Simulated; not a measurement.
# Sr4Fe2F2O6, a composed functional: a self-consistent calculation at fixed positions

Program: an electronic-structure code (development build), plane waves with its own PAW datasets. The cell is a slab in vacuum. It was generated, and needn't be a real material.

## Input

Lengths are in Å, energies in eV and positions fractional. Keys for the starting density, mixing and convergence are left out.

```yaml
crystal:
  lattice:
    - [3.785393, 0.0, 0.0]
    - [1.104766, 13.738568, 0.0]
    - [0.0, 0.0, 15.726257]
  atoms:
    - { symbol: Sr, position: [0.237281, 0.129691, 0.054747] }
    - { symbol: Sr, position: [0.736863, 0.873293, 0.177992] }
    - { symbol: Sr, position: [0.276848, 0.393832, 0.058718] }
    - { symbol: Sr, position: [0.746653, 0.595906, 0.183931] }
    - { symbol: Fe, position: [0.747515, 0.266123, 0.185151] }
    - { symbol: Fe, position: [0.231525, 0.732043, 0.055383] }
    - { symbol: F, position: [0.714613, 0.064872, 0.182095] }
    - { symbol: F, position: [0.247776, 0.933217, 0.058185] }
    - { symbol: O, position: [0.722158, 0.241344, 0.06356] }
    - { symbol: O, position: [0.2406, 0.241241, 0.182632] }
    - { symbol: O, position: [0.268146, 0.739962, 0.184646] }
    - { symbol: O, position: [0.740868, 0.758084, 0.060267] }
    - { symbol: O, position: [0.71762, 0.419171, 0.177625] }
    - { symbol: O, position: [0.259043, 0.574394, 0.062821] }
kpoints:
  mp_grid: { grid: [5, 2, 1], shift: [0.0, 0.0, 0.0] }
magnetization:
  spin_polarized: false
scf:
  occupations: { method: fermi_dirac }
  lower_state_search: "off"
hamiltonian:
  pseudopotentials: { kind: paw }
  xc: { exchange: slater, correlation: pbe }
basis:
  ecutwfc: 420
```

## Result

- Free energy: -27243.2698 eV per cell, -1945.9478 eV per atom (its zero depends on the PAW datasets)
- Energy extrapolated to zero smearing: -27243.0065 eV per cell
- Valence electrons: 122
- k-points at the start of the run: 6
- Spin: not polarised

Electrons near each atom are the smooth valence density's integral over a sphere (radii in Å: Sr 1.40, Fe 1.40, F 0.96, O 0.95). The spheres may overlap, only waves up to 11 Å⁻¹ are summed, and the values aren't ionic charges.

| Atom | Electrons |
|---|---|
| Sr 1 | 8.06 |
| Sr 2 | 8.02 |
| Sr 3 | 8.04 |
| Sr 4 | 8.03 |
| Fe 5 | 15.90 |
| Fe 6 | 15.74 |
| F 7 | 6.59 |
| F 8 | 6.59 |
| O 9 | 5.55 |
| O 10 | 5.52 |
| O 11 | 5.48 |
| O 12 | 5.53 |
| O 13 | 5.45 |
| O 14 | 5.42 |

Long-wave Fourier components of the smooth valence density, as its integral over the cell times exp(-iG·r), in electrons:

| h k l | d, Å | Re | Im |
|---|---|---|---|
| 0 0 1 | 15.726 | 80.6 | -76.1 |
| 0 1 0 | 13.739 | -2.72 | -0.74 |
| 0 1 1 | 10.347 | -7.36 | 6.80 |
| 0 1 -1 | 10.347 | 4.53 | 2.58 |
| 0 0 2 | 7.863 | 4.72 | -80.8 |
| 0 2 0 | 6.869 | -31.9 | -1.09 |
| 0 1 2 | 6.824 | -0.52 | 15.7 |
| 0 1 -2 | 6.824 | 2.08 | 11.9 |
| 0 2 1 | 6.295 | -20.4 | 18.1 |
| 0 2 -1 | 6.295 | -21.7 | -21.5 |
| 0 0 3 | 5.242 | -26.4 | -31.4 |
| 0 2 2 | 5.173 | -1.30 | 17.8 |
| 0 2 -2 | 5.173 | -1.43 | -23.8 |
| 0 1 3 | 4.898 | 12.6 | 14.2 |

This state isn't known to be the ground state.
